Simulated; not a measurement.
# EuCsO2, revPBE: a self-consistent calculation at fixed positions

Program: an electronic-structure code (development build), plane waves with its own PAW datasets. The cell is a known structure type with other elements put in, at an estimated volume. It was generated, and needn't be a real material.

## Input

Lengths are in Å, energies in eV and positions fractional. Keys for the starting density, mixing and convergence are left out.

```yaml
crystal:
  lattice:
    - [3.665226, 0.0, 0.0]
    - [-1.832613, 3.174186, 0.0]
    - [-1.832613, 1.058062, 6.679905]
  atoms:
    - { symbol: Eu, position: [0.5, 0.5, 0.5] }
    - { symbol: Cs, position: [0.0, 0.0, 0.0] }
    - { symbol: O, position: [0.22, 0.78, 0.66] }
    - { symbol: O, position: [0.78, 0.22, 0.34] }
kpoints:
  mp_grid: { grid: [6, 6, 3], shift: [0.0, 0.0, 0.0] }
magnetization:
  spin_polarized: false
scf:
  occupations: { method: fermi_dirac }
  lower_state_search: "off"
hamiltonian:
  pseudopotentials: { kind: paw }
  xc: revpbe
basis:
  ecutwfc: 420
```

## Result

- Free energy: -15587.0313 eV per cell, -3896.7578 eV per atom (its zero depends on the PAW datasets)
- Energy extrapolated to zero smearing: -15586.6658 eV per cell
- Valence electrons: 38
- k-points at the start of the run: 34
- Spin: not polarised

Electrons near each atom are the smooth valence density's integral over a sphere (radii in Å: Eu 1.40, Cs 1.40, O 0.95). The spheres may overlap, only waves up to 11 Å⁻¹ are summed, and the values aren't ionic charges.

| Atom | Electrons |
|---|---|
| Eu 1 | 14.83 |
| Cs 2 | 6.75 |
| O 3 | 5.62 |
| O 4 | 5.62 |

Long-wave Fourier components of the smooth valence density, as its integral over the cell times exp(-iG·r), in electrons:

| h k l | d, Å | Re | Im |
|---|---|---|---|
| 0 0 1 | 6.680 | -14.0 | 0.00 |
| 0 0 2 | 3.340 | 9.96 | 0.00 |
| 0 1 0 | 3.135 | -4.93 | 0.00 |
| 1 0 0 | 3.135 | -4.93 | 0.00 |
| 1 -1 -1 | 3.135 | -4.93 | 0.00 |
| 0 1 1 | 3.026 | 4.14 | 0.00 |
| 1 0 -1 | 3.026 | 4.14 | 0.00 |
| 1 -1 0 | 3.026 | 4.14 | 0.00 |
| 0 1 -1 | 2.681 | 17.2 | 0.00 |
| 1 0 1 | 2.681 | 17.2 | 0.00 |
| 1 -1 -2 | 2.681 | 17.2 | 0.00 |
| 0 1 2 | 2.488 | 0.15 | 0.00 |
| 1 0 -2 | 2.488 | 0.15 | 0.00 |
| 1 -1 1 | 2.488 | 0.15 | 0.00 |

This state isn't known to be the ground state.
